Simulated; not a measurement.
# Cu3SnSb4S8, a composed functional: a self-consistent calculation at fixed positions

Program: an electronic-structure code (development build), plane waves with its own PAW datasets. The cell is a crystal's, with a point defect. It was generated, and needn't be a real material.

## Input

Lengths are in Å, energies in eV and positions fractional. Keys for the starting density, mixing and convergence are left out.

```yaml
crystal:
  lattice:
    - [6.027353, -0.080108, -0.073278]
    - [-0.050454, 3.7933, 0.064628]
    - [-0.176316, 0.246898, 14.37964]
  atoms:
    - { symbol: Cu, position: [0.745228, 0.764799, 0.186532] }
    - { symbol: Cu, position: [0.753356, 0.24232, 0.683332] }
    - { symbol: Sn, position: [0.221652, 0.730334, 0.316741] }
    - { symbol: Cu, position: [0.271782, 0.243176, 0.833082] }
    - { symbol: Sb, position: [0.228311, 0.26978, 0.064263] }
    - { symbol: Sb, position: [0.270796, 0.788883, 0.554788] }
    - { symbol: Sb, position: [0.744098, 0.233965, 0.444541] }
    - { symbol: Sb, position: [0.754266, 0.737148, 0.939498] }
    - { symbol: S, position: [0.589969, 0.271148, 0.084416] }
    - { symbol: S, position: [0.868818, 0.738113, 0.59348] }
    - { symbol: S, position: [0.116784, 0.255827, 0.400678] }
    - { symbol: S, position: [0.368794, 0.72551, 0.899609] }
    - { symbol: S, position: [0.124451, 0.773152, 0.182776] }
    - { symbol: S, position: [0.380798, 0.249808, 0.661151] }
    - { symbol: S, position: [0.618292, 0.732703, 0.319682] }
    - { symbol: S, position: [0.85163, 0.234346, 0.817624] }
kpoints:
  mp_grid: { grid: [3, 5, 2], shift: [0.0, 0.0, 0.0] }
magnetization:
  spin_polarized: false
scf:
  occupations: { method: fermi_dirac, width: 0.0767 }
  lower_state_search: "off"
hamiltonian:
  pseudopotentials: { kind: paw }
  xc: { exchange: { pbe: 0.2, b88: 0.8 }, correlation: pbesol }
total_charge: -2
basis:
  ecutwfc: 420
```

## Result

- Free energy: -59240.3211 eV per cell, -3702.5201 eV per atom (its zero depends on the PAW datasets)
- Energy extrapolated to zero smearing: -59240.2538 eV per cell
- Valence electrons: 181
- k-points at the start of the run: 16
- Spin: not polarised

Electrons near each atom are the smooth valence density's integral over a sphere (radii in Å: Cu 1.40, Sn 1.40, Sb 1.40, S 1.32). The spheres may overlap, only waves up to 11 Å⁻¹ are summed, and the values aren't ionic charges.

| Atom | Electrons |
|---|---|
| Cu 1 | 18.82 |
| Cu 2 | 19.08 |
| Sn 3 | 13.14 |
| Cu 4 | 18.77 |
| Sb 5 | 13.35 |
| Sb 6 | 13.18 |
| Sb 7 | 13.17 |
| Sb 8 | 13.14 |
| S 9 | 5.58 |
| S 10 | 5.44 |
| S 11 | 5.77 |
| S 12 | 5.61 |
| S 13 | 5.94 |
| S 14 | 5.49 |
| S 15 | 5.65 |
| S 16 | 5.62 |

Long-wave Fourier components of the smooth valence density, as its integral over the cell times exp(-iG·r), in electrons:

| h k l | d, Å | Re | Im |
|---|---|---|---|
| 0 0 1 | 14.370 | 2.40 | 3.34 |
| 0 0 2 | 7.185 | -7.18 | -1.91 |
| 1 0 0 | 6.024 | -1.83 | 6.12 |
| 1 0 -1 | 5.604 | -6.51 | -0.23 |
| 1 0 1 | 5.510 | -1.85 | -9.05 |
| 0 0 3 | 4.790 | -8.23 | 5.25 |
| 1 0 -2 | 4.671 | -17.7 | -7.52 |
| 1 0 2 | 4.563 | 15.7 | -7.51 |
| 1 0 -3 | 3.793 | -2.74 | 9.82 |
| 0 1 0 | 3.791 | 2.26 | -6.64 |
| 1 0 3 | 3.707 | 0.15 | 6.13 |
| 0 1 1 | 3.696 | 37.1 | 2.94 |
| 0 1 -1 | 3.635 | -45.2 | -0.47 |
| 0 0 4 | 3.593 | -19.9 | 6.40 |

This state isn't known to be the ground state.
